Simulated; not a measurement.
# SbCNH2, r2SCAN: a self-consistent calculation at fixed positions

Program: an electronic-structure code (development build), plane waves with its own PAW datasets. The system is an isolated atom, molecule or cluster in a periodic box.

## Input

Lengths are in Å, energies in eV and positions fractional. Keys for the starting density, mixing and convergence are left out.

```yaml
crystal:
  lattice:
    - [13.841996, 0.0, 0.0]
    - [0.0, 12.867384, 0.0]
    - [0.0, 0.0, 10.948184]
  atoms:
    - { symbol: Sb, position: [0.451836522, 0.520490272, 0.545132241] }
    - { symbol: C, position: [0.570996869, 0.432230875, 0.483306646] }
    - { symbol: "N", position: [0.64022703, 0.387023201, 0.45903005] }
    - { symbol: H, position: [0.35977297, 0.451611335, 0.500124614] }
    - { symbol: H, position: [0.448666332, 0.612976799, 0.454867759] }
kpoints:
  mp_grid: { grid: [1, 1, 1], shift: [0.0, 0.0, 0.0] }
magnetization:
  spin_polarized: false
scf:
  occupations: { method: methfessel_paxton, width: 0.0193 }
  lower_state_search: "off"
hamiltonian:
  pseudopotentials: { kind: paw }
  xc: r2scan
basis:
  ecutwfc: 500
```

## Result

- Free energy: -7164.4664 eV per cell, -1432.8933 eV per atom (its zero depends on the PAW datasets)
- Energy extrapolated to zero smearing: -7164.4664 eV per cell
- Valence electrons: 26
- k-points at the start of the run: 1
- Spin: not polarised

Electrons near each atom are the smooth valence density's integral over a sphere (radii in Å: Sb 1.40, C 1.06, N 1.02, H 0.66). The spheres may overlap, only waves up to 11 Å⁻¹ are summed, and the values aren't ionic charges.

| Atom | Electrons |
|---|---|
| Sb 1 | 13.47 |
| C 2 | 4.68 |
| N 3 | 5.24 |
| H 4 | 0.70 |
| H 5 | 0.75 |

Long-wave Fourier components of the smooth valence density, as its integral over the cell times exp(-iG·r), in electrons:

| h k l | d, Å | Re | Im |
|---|---|---|---|
| 1 0 0 | 13.842 | -22.0 | 0.32 |
| 0 1 0 | 12.867 | -23.2 | -2.77 |
| 0 0 1 | 10.948 | -24.0 | 2.02 |
| 1 1 0 | 9.424 | 23.6 | 1.98 |
| 1 -1 0 | 9.424 | 16.2 | -0.70 |
| 1 0 1 | 8.587 | 22.5 | -2.69 |
| 1 0 -1 | 8.587 | 18.1 | 1.93 |
| 0 1 1 | 8.338 | 20.1 | 0.34 |
| 0 1 -1 | 8.338 | 22.8 | 4.99 |
| 1 1 1 | 7.143 | -22.8 | 0.04 |
| 1 1 -1 | 7.143 | -20.9 | -3.72 |
| 1 -1 1 | 7.143 | -17.8 | 3.90 |
| 1 -1 -1 | 7.143 | -12.0 | -2.28 |
| 2 0 0 | 6.921 | 12.7 | 1.52 |

This state isn't known to be the ground state.
